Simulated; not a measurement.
# TiRb2Cl6, PBE: a self-consistent calculation at fixed positions

Program: an electronic-structure code (development build), plane waves with its own PAW datasets. The cell is strained, with displaced atoms. It was generated, and needn't be a real material.

## Input

Lengths are in Å, energies in eV and positions fractional. Keys for the starting density, mixing and convergence are left out.

```yaml
crystal:
  lattice:
    - [0.294227, 4.802311, 4.908633]
    - [5.334856, -0.093274, 5.296134]
    - [5.297772, 5.152728, -0.056191]
  atoms:
    - { symbol: Ti, position: [0.017694, 0.991111, 0.983054] }
    - { symbol: Rb, position: [0.251532, 0.250865, 0.240226] }
    - { symbol: Rb, position: [0.741611, 0.757138, 0.754948] }
    - { symbol: Cl, position: [0.754061, 0.229113, 0.237229] }
    - { symbol: Cl, position: [0.241735, 0.758184, 0.233977] }
    - { symbol: Cl, position: [0.245234, 0.776469, 0.743975] }
    - { symbol: Cl, position: [0.779665, 0.219536, 0.760432] }
    - { symbol: Cl, position: [0.218035, 0.253816, 0.770239] }
    - { symbol: Cl, position: [0.757827, 0.772505, 0.228746] }
kpoints:
  mp_grid: { grid: [4, 3, 3], shift: [0.0, 0.0, 0.5] }
magnetization:
  spin_polarized: false
scf:
  occupations: { method: fermi_dirac }
  lower_state_search: "off"
hamiltonian:
  pseudopotentials: { kind: paw }
  xc: pbe
basis:
  ecutwfc: 420
```

## Result

- Free energy: -15527.4194 eV per cell, -1725.2688 eV per atom (its zero depends on the PAW datasets)
- Energy extrapolated to zero smearing: -15527.4192 eV per cell
- Valence electrons: 72
- k-points at the start of the run: 19
- Spin: not polarised

Electrons near each atom are the smooth valence density's integral over a sphere (radii in Å: Ti 1.40, Rb 1.40, Cl 1.28). The spheres may overlap, only waves up to 11 Å⁻¹ are summed, and the values aren't ionic charges.

| Atom | Electrons |
|---|---|
| Ti 1 | 10.86 |
| Rb 2 | 7.44 |
| Rb 3 | 7.44 |
| Cl 4 | 6.19 |
| Cl 5 | 6.20 |
| Cl 6 | 6.22 |
| Cl 7 | 6.23 |
| Cl 8 | 6.20 |
| Cl 9 | 6.20 |

Long-wave Fourier components of the smooth valence density, as its integral over the cell times exp(-iG·r), in electrons:

| h k l | d, Å | Re | Im |
|---|---|---|---|
| 0 1 0 | 6.087 | 14.4 | 0.52 |
| 0 0 1 | 6.036 | 13.5 | 1.02 |
| 1 1 1 | 5.936 | 12.9 | 0.54 |
| 1 0 0 | 5.499 | 12.4 | -1.00 |
| 0 1 1 | 5.155 | 7.63 | 1.32 |
| 1 1 0 | 5.107 | 7.75 | -0.53 |
| 1 0 1 | 5.004 | 7.86 | 1.58 |
| 1 2 1 | 3.758 | 10.0 | 2.12 |
| 0 1 -1 | 3.746 | 9.96 | -1.23 |
| 1 1 2 | 3.693 | 9.71 | 0.33 |
| 1 0 -1 | 3.511 | 9.37 | -2.50 |
| 1 -1 0 | 3.497 | 9.52 | 1.44 |
| 2 1 1 | 3.424 | 9.44 | 0.04 |
| 1 2 0 | 3.201 | 8.49 | 0.18 |

This state isn't known to be the ground state.
